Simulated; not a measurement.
# F6ZrV, PBE +U: a self-consistent calculation at fixed positions

Program: an electronic-structure code (development build), plane waves with its own PAW datasets. The cell is strained, with displaced atoms. It was generated, and needn't be a real material.

## Input

Lengths are in Å, energies in eV and positions fractional. Keys for the starting density, mixing and convergence are left out.

```yaml
crystal:
  lattice:
    - [0.024783, 3.832827, 4.091785]
    - [4.139628, -0.002651, 4.119219]
    - [4.062033, 3.782666, 0.074943]
  atoms:
    - { symbol: F, position: [0.237919, 0.774809, 0.259712] }
    - { symbol: F, position: [0.227285, 0.790448, 0.742046] }
    - { symbol: F, position: [0.774299, 0.249552, 0.728148] }
    - { symbol: F, position: [0.779289, 0.256124, 0.237877] }
    - { symbol: F, position: [0.255842, 0.243763, 0.769734] }
    - { symbol: F, position: [0.742269, 0.762951, 0.270044] }
    - { symbol: Zr, position: [0.98006, 0.016627, 0.990345] }
    - { symbol: V, position: [0.485445, 0.524086, 0.507091] }
kpoints:
  mp_grid: { grid: [4, 4, 4], shift: [0.0, 0.0, 0.5] }
magnetization:
  spin_polarized: true
scf:
  occupations: { method: cold, width: 0.0413 }
hamiltonian:
  pseudopotentials: { kind: paw }
  xc: pbe
  hubbard:
    projectors: all-electron-ortho-atomic
    sites: [{ species: V, l: d, u_eff: 4.13 }]
basis:
  ecutwfc: 420
```

## Result

- Free energy: -11953.7838 eV per cell, -1494.2230 eV per atom (its zero depends on the PAW datasets)
- Energy extrapolated to zero smearing: -11953.7838 eV per cell
- Valence electrons: 67
- k-points at the start of the run: 32
- Spin: collinear
- Total spin moment of the cell: about 3.0 μB

Electrons near each atom are the smooth valence density's integral over a sphere (radii in Å: F 0.96, Zr 1.40, V 1.40). The spheres may overlap, only waves up to 11 Å⁻¹ are summed, and the values aren't ionic charges. The spin moments are the program's own, from other spheres that don't overlap.

| Atom | Electrons | Spin moment, μB |
|---|---|---|
| F 1 | 6.82 | 0.01 |
| F 2 | 6.79 | 0.01 |
| F 3 | 6.89 | 0.00 |
| F 4 | 6.75 | 0.00 |
| F 5 | 6.75 | 0.01 |
| F 6 | 6.77 | 0.01 |
| Zr 7 | 11.00 | 0.01 |
| V 8 | 12.54 | 2.07 |

Eigenvalues of the Hubbard occupation matrices (spin up; spin down):

- V 8 3d: 0.10 0.12 0.99 0.99 0.99; 0.03 0.03 0.04 0.08 0.11

Long-wave Fourier components of the smooth valence density, as its integral over the cell times exp(-iG·r), in electrons:

| h k l | d, Å | Re | Im |
|---|---|---|---|
| 0 1 0 | 4.636 | 1.16 | 0.42 |
| 1 1 1 | 4.633 | -3.20 | 1.69 |
| 1 0 0 | 4.601 | 0.90 | -0.09 |
| 0 0 1 | 4.522 | -3.22 | 0.84 |
| 0 1 1 | 4.087 | 29.4 | -3.51 |
| 1 1 0 | 4.067 | 29.4 | -3.74 |
| 1 0 1 | 3.809 | 28.6 | 0.83 |
| 1 2 1 | 2.920 | 3.04 | 0.57 |
| 1 0 -1 | 2.847 | 2.84 | 0.16 |
| 1 -1 0 | 2.805 | 3.07 | 1.79 |
| 2 1 1 | 2.797 | 2.53 | 2.38 |
| 1 1 2 | 2.768 | 2.32 | -2.33 |
| 0 1 -1 | 2.763 | 2.44 | -3.79 |
| 0 2 1 | 2.470 | -0.81 | 1.84 |

This state isn't known to be the ground state.
